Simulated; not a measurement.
# Tm2As4, r2SCAN: a self-consistent calculation at fixed positions

Program: an electronic-structure code (development build), plane waves with its own PAW datasets. The cell is a known structure type with other elements put in, then strained and with its atoms displaced. It was generated, and needn't be a real material.

## Input

Lengths are in Å, energies in eV and positions fractional. Keys for the starting density, mixing and convergence are left out.

```yaml
crystal:
  lattice:
    - [-0.040094, 4.100985, 4.092157]
    - [3.924108, 0.098515, 3.953547]
    - [3.98891, 4.027177, 0.033714]
  atoms:
    - { symbol: Tm, position: [0.979739, 0.009422, 0.027964] }
    - { symbol: Tm, position: [0.234527, 0.258025, 0.258054] }
    - { symbol: As, position: [0.629773, 0.612949, 0.633152] }
    - { symbol: As, position: [0.124916, 0.624304, 0.615685] }
    - { symbol: As, position: [0.626155, 0.598803, 0.159538] }
    - { symbol: As, position: [0.617781, 0.111379, 0.652381] }
kpoints:
  mp_grid: { grid: [4, 4, 4], shift: [0.5, 0.0, 0.5] }
magnetization:
  spin_polarized: false
scf:
  occupations: { method: fermi_dirac }
  lower_state_search: standard
hamiltonian:
  pseudopotentials: { kind: paw }
  xc: r2scan
basis:
  ecutwfc: 500
```

## Result

- Free energy: -45304.8019 eV per cell, -7550.8003 eV per atom (its zero depends on the PAW datasets)
- Energy extrapolated to zero smearing: -45304.4905 eV per cell
- Valence electrons: 106
- k-points at the start of the run: 32
- Spin: not polarised

Electrons near each atom are the smooth valence density's integral over a sphere (radii in Å: Tm 1.40, As 1.40). The spheres may overlap, only waves up to 11 Å⁻¹ are summed, and the values aren't ionic charges.

| Atom | Electrons |
|---|---|
| Tm 1 | 20.85 |
| Tm 2 | 20.84 |
| As 3 | 14.04 |
| As 4 | 14.04 |
| As 5 | 14.04 |
| As 6 | 14.03 |

Long-wave Fourier components of the smooth valence density, as its integral over the cell times exp(-iG·r), in electrons:

| h k l | d, Å | Re | Im |
|---|---|---|---|
| 1 0 0 | 4.714 | 3.13 | 1.01 |
| 1 1 1 | 4.651 | 1.19 | -0.28 |
| 0 0 1 | 4.601 | -0.32 | -5.14 |
| 0 1 0 | 4.501 | -0.85 | -4.03 |
| 1 0 1 | 4.012 | -0.53 | -1.92 |
| 1 1 0 | 4.002 | 0.76 | 0.43 |
| 0 1 1 | 3.975 | 2.23 | -2.49 |
| 2 1 1 | 2.897 | 30.8 | 0.87 |
| 1 0 -1 | 2.859 | 29.7 | 7.74 |
| 1 1 2 | 2.834 | 29.9 | -2.80 |
| 1 -1 0 | 2.814 | 29.7 | 2.85 |
| 1 2 1 | 2.784 | 29.8 | -2.81 |
| 0 1 -1 | 2.774 | 30.8 | -3.59 |
| 2 1 0 | 2.458 | 24.0 | 28.8 |

This state isn't known to be the ground state.
